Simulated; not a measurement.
# Cs2Ge2O8, RPBE: a self-consistent calculation at fixed positions

Program: an electronic-structure code (development build), plane waves with its own PAW datasets. The cell is a slab in vacuum. It was generated, and needn't be a real material.

## Input

Lengths are in Å, energies in eV and positions fractional. Keys for the starting density, mixing and convergence are left out.

```yaml
crystal:
  lattice:
    - [5.435472, 0.0, 0.0]
    - [-2.720098, -4.712601, 0.0]
    - [0.0, 0.0, 19.197188]
  atoms:
    - { symbol: Cs, position: [0.76005, 0.275675, 0.162208] }
    - { symbol: Cs, position: [0.083249, 0.906961, 0.387591] }
    - { symbol: Ge, position: [0.029986, 0.94004, 0.043382] }
    - { symbol: Ge, position: [0.426724, 0.577388, 0.267753] }
    - { symbol: O, position: [0.196802, 0.264118, 0.06888] }
    - { symbol: O, position: [0.554723, 0.932505, 0.30793] }
    - { symbol: O, position: [0.231408, 0.770022, 0.06685] }
    - { symbol: O, position: [0.562965, 0.444919, 0.309163] }
    - { symbol: O, position: [0.359787, 0.610686, 0.190407] }
    - { symbol: O, position: [0.733852, 0.296333, 0.426343] }
    - { symbol: O, position: [0.725084, 0.761353, 0.077204] }
    - { symbol: O, position: [0.097577, 0.431519, 0.30885] }
kpoints:
  mp_grid: { grid: [4, 4, 1], shift: [0.0, 0.0, 0.0] }
magnetization:
  spin_polarized: false
scf:
  occupations: { method: fermi_dirac, width: 0.0638 }
  lower_state_search: "off"
hamiltonian:
  pseudopotentials: { kind: paw }
  xc: rpbe
basis:
  ecutwfc: 420
```

## Result

- Free energy: -24495.9573 eV per cell, -2041.3298 eV per atom (its zero depends on the PAW datasets)
- Energy extrapolated to zero smearing: -24495.7616 eV per cell
- Valence electrons: 94
- k-points at the start of the run: 10
- Spin: not polarised

Electrons near each atom are the smooth valence density's integral over a sphere (radii in Å: Cs 1.40, Ge 1.40, O 0.95). The spheres may overlap, only waves up to 11 Å⁻¹ are summed, and the values aren't ionic charges.

| Atom | Electrons |
|---|---|
| Cs 1 | 6.73 |
| Cs 2 | 6.71 |
| Ge 3 | 15.38 |
| Ge 4 | 16.70 |
| O 5 | 5.66 |
| O 6 | 5.41 |
| O 7 | 5.42 |
| O 8 | 5.84 |
| O 9 | 5.76 |
| O 10 | 5.15 |
| O 11 | 5.69 |
| O 12 | 5.49 |

Long-wave Fourier components of the smooth valence density, as its integral over the cell times exp(-iG·r), in electrons:

| h k l | d, Å | Re | Im |
|---|---|---|---|
| 0 0 1 | 19.197 | 16.2 | -63.2 |
| 0 0 2 | 9.599 | -6.66 | -4.41 |
| 0 0 3 | 6.399 | 22.4 | -16.0 |
| 0 0 4 | 4.799 | 3.97 | -30.5 |
| 0 1 0 | 4.713 | -6.14 | 8.93 |
| 1 -1 0 | 4.710 | 10.6 | 8.01 |
| 1 0 0 | 4.708 | -2.14 | -7.65 |
| 0 1 1 | 4.577 | 14.9 | 23.6 |
| 0 1 -1 | 4.577 | 4.12 | -4.35 |
| 1 -1 1 | 4.574 | 26.8 | -3.24 |
| 1 -1 -1 | 4.574 | 0.00 | 4.48 |
| 1 0 1 | 4.572 | 5.72 | 3.94 |
| 1 0 -1 | 4.572 | 16.3 | -19.8 |
| 0 1 2 | 4.230 | 30.8 | -4.88 |

This state isn't known to be the ground state.
